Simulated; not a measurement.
# Tl3S6Cr3, revPBE: a self-consistent calculation at fixed positions

Program: an electronic-structure code (development build), plane waves with its own PAW datasets. The cell is a slab in vacuum. It was generated, and needn't be a real material.

## Input

Lengths are in Å, energies in eV and positions fractional. Keys for the starting density, mixing and convergence are left out.

```yaml
crystal:
  lattice:
    - [3.509007, 0.0, 0.0]
    - [-1.732496, -7.299541, 0.0]
    - [0.0, 0.0, 25.14072184]
  atoms:
    - { symbol: Tl, position: [0.789875, 0.495316, 0.38517674] }
    - { symbol: Tl, position: [0.39643, 0.616749, 0.50611758] }
    - { symbol: Tl, position: [0.810243, 0.663605, 0.63229693] }
    - { symbol: S, position: [0.157374, 0.209472, 0.3671444] }
    - { symbol: S, position: [0.727926, 0.288242, 0.49018732] }
    - { symbol: S, position: [0.198023, 0.302081, 0.61522024] }
    - { symbol: Cr, position: [0.62194, 0.041864, 0.42883012] }
    - { symbol: Cr, position: [0.098164, 0.106298, 0.53808848] }
    - { symbol: Cr, position: [0.687271, 0.199499, 0.66190311] }
    - { symbol: S, position: [0.573178, 0.83129, 0.3380969] }
    - { symbol: S, position: [0.044512, 0.887904, 0.46469375] }
    - { symbol: S, position: [0.552108, 0.962352, 0.57845058] }
kpoints:
  mp_grid: { grid: [5, 3, 1], shift: [0.0, 0.5, 0.0] }
magnetization:
  spin_polarized: false
scf:
  occupations: { method: fermi_dirac }
  lower_state_search: "off"
hamiltonian:
  pseudopotentials: { kind: paw }
  xc: revpbe
efield:
  axis: 3
  dipole_correction: true
  amplitude: -0.052
basis:
  ecutwfc: 420
```

## Result

- Free energy: -49932.6289 eV per cell, -4161.0524 eV per atom (its zero depends on the PAW datasets)
- Energy extrapolated to zero smearing: -49932.3249 eV per cell
- Valence electrons: 117
- k-points at the start of the run: 8
- Spin: not polarised

Electrons near each atom are the smooth valence density's integral over a sphere (radii in Å: Tl 1.40, S 1.32, Cr 1.40). The spheres may overlap, only waves up to 11 Å⁻¹ are summed, and the values aren't ionic charges.

| Atom | Electrons |
|---|---|
| Tl 1 | 11.20 |
| Tl 2 | 11.24 |
| Tl 3 | 11.18 |
| S 4 | 5.15 |
| S 5 | 5.36 |
| S 6 | 5.51 |
| Cr 7 | 13.37 |
| Cr 8 | 13.56 |
| Cr 9 | 13.24 |
| S 10 | 4.91 |
| S 11 | 5.50 |
| S 12 | 5.42 |

Long-wave Fourier components of the smooth valence density, as its integral over the cell times exp(-iG·r), in electrons:

| h k l | d, Å | Re | Im |
|---|---|---|---|
| 0 0 1 | 25.141 | -93.0 | 6.19 |
| 0 0 2 | 12.570 | 38.9 | -5.33 |
| 0 0 3 | 8.380 | 7.22 | -2.33 |
| 0 1 0 | 7.300 | 10.9 | -12.4 |
| 0 1 1 | 7.010 | -3.84 | 9.17 |
| 0 1 -1 | 7.010 | -16.6 | 8.07 |
| 0 1 2 | 6.312 | 3.95 | -1.26 |
| 0 1 -2 | 6.312 | 14.2 | 0.16 |
| 0 0 4 | 6.285 | -20.3 | 9.34 |
| 0 1 3 | 5.504 | -10.5 | -4.96 |
| 0 1 -3 | 5.504 | -6.03 | -5.36 |
| 0 0 5 | 5.028 | 5.11 | -8.15 |
| 0 1 4 | 4.763 | 12.8 | 5.63 |
| 0 1 -4 | 4.763 | -0.07 | 3.96 |

This state isn't known to be the ground state.
